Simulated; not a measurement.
# Sr4Zn2Al6, a composed functional: a self-consistent calculation at fixed positions

Program: an electronic-structure code (development build), plane waves with its own PAW datasets. The cell is a known structure type with other elements put in, then strained and with its atoms displaced. It was generated, and needn't be a real material.

## Input

Lengths are in Å, energies in eV and positions fractional. Keys for the starting density, mixing and convergence are left out.

```yaml
crystal:
  lattice:
    - [6.247473, 0.01374, -0.076427]
    - [-3.111837, 5.480949, -0.033295]
    - [-0.121662, -0.131441, 9.802524]
  atoms:
    - { symbol: Sr, position: [0.363363, 0.67881, 0.067945] }
    - { symbol: Sr, position: [0.673956, 0.318096, 0.545533] }
    - { symbol: Sr, position: [0.33609, 0.669094, 0.443344] }
    - { symbol: Sr, position: [0.681162, 0.348547, 0.929043] }
    - { symbol: Zn, position: [0.996317, 0.998317, 1.5e-05] }
    - { symbol: Zn, position: [0.015886, 0.019754, 0.500698] }
    - { symbol: Al, position: [0.833972, 0.678832, 0.247845] }
    - { symbol: Al, position: [0.172665, 0.837545, 0.73596] }
    - { symbol: Al, position: [0.328237, 0.186372, 0.24528] }
    - { symbol: Al, position: [0.136686, 0.32714, 0.747795] }
    - { symbol: Al, position: [0.813996, 0.150697, 0.249032] }
    - { symbol: Al, position: [0.661201, 0.83549, 0.771657] }
kpoints:
  mp_grid: { grid: [4, 4, 2], shift: [0.5, 0.0, 0.0] }
magnetization:
  spin_polarized: false
scf:
  occupations: { method: gaussian, width: 0.0205 }
  lower_state_search: "off"
hamiltonian:
  pseudopotentials: { kind: paw }
  xc: { exchange: { rpw86: 0.13, b88: 0.87 }, correlation: pbe }
basis:
  ecutwfc: 420
```

## Result

- Free energy: -24151.6695 eV per cell, -2012.6391 eV per atom (its zero depends on the PAW datasets)
- Energy extrapolated to zero smearing: -24151.6684 eV per cell
- Valence electrons: 82
- k-points at the start of the run: 16
- Spin: not polarised

Electrons near each atom are the smooth valence density's integral over a sphere (radii in Å: Sr 1.40, Zn 1.40, Al 1.40). The spheres may overlap, only waves up to 11 Å⁻¹ are summed, and the values aren't ionic charges.

| Atom | Electrons |
|---|---|
| Sr 1 | 8.04 |
| Sr 2 | 8.02 |
| Sr 3 | 8.03 |
| Sr 4 | 8.02 |
| Zn 5 | 11.03 |
| Zn 6 | 11.03 |
| Al 7 | 1.79 |
| Al 8 | 1.77 |
| Al 9 | 1.77 |
| Al 10 | 1.78 |
| Al 11 | 1.80 |
| Al 12 | 1.78 |

Long-wave Fourier components of the smooth valence density, as its integral over the cell times exp(-iG·r), in electrons:

| h k l | d, Å | Re | Im |
|---|---|---|---|
| 0 0 1 | 9.798 | -0.55 | -0.43 |
| 0 1 0 | 5.486 | 8.93 | -0.83 |
| 1 0 0 | 5.437 | 7.82 | 0.77 |
| 1 -1 0 | 5.419 | 8.04 | 1.77 |
| 0 0 2 | 4.899 | 31.2 | 0.82 |
| 0 1 -1 | 4.842 | -6.59 | 2.49 |
| 1 0 -1 | 4.825 | 5.36 | 0.85 |
| 1 -1 -1 | 4.759 | -4.17 | 0.98 |
| 0 1 1 | 4.734 | 5.97 | 2.38 |
| 1 -1 1 | 4.726 | 8.04 | -0.78 |
| 1 0 1 | 4.686 | -6.42 | 3.44 |
| 1 0 -2 | 3.704 | 11.2 | 0.01 |
| 0 1 -2 | 3.703 | 8.64 | 0.14 |
| 1 -1 -2 | 3.649 | 7.82 | 0.80 |

This state isn't known to be the ground state.
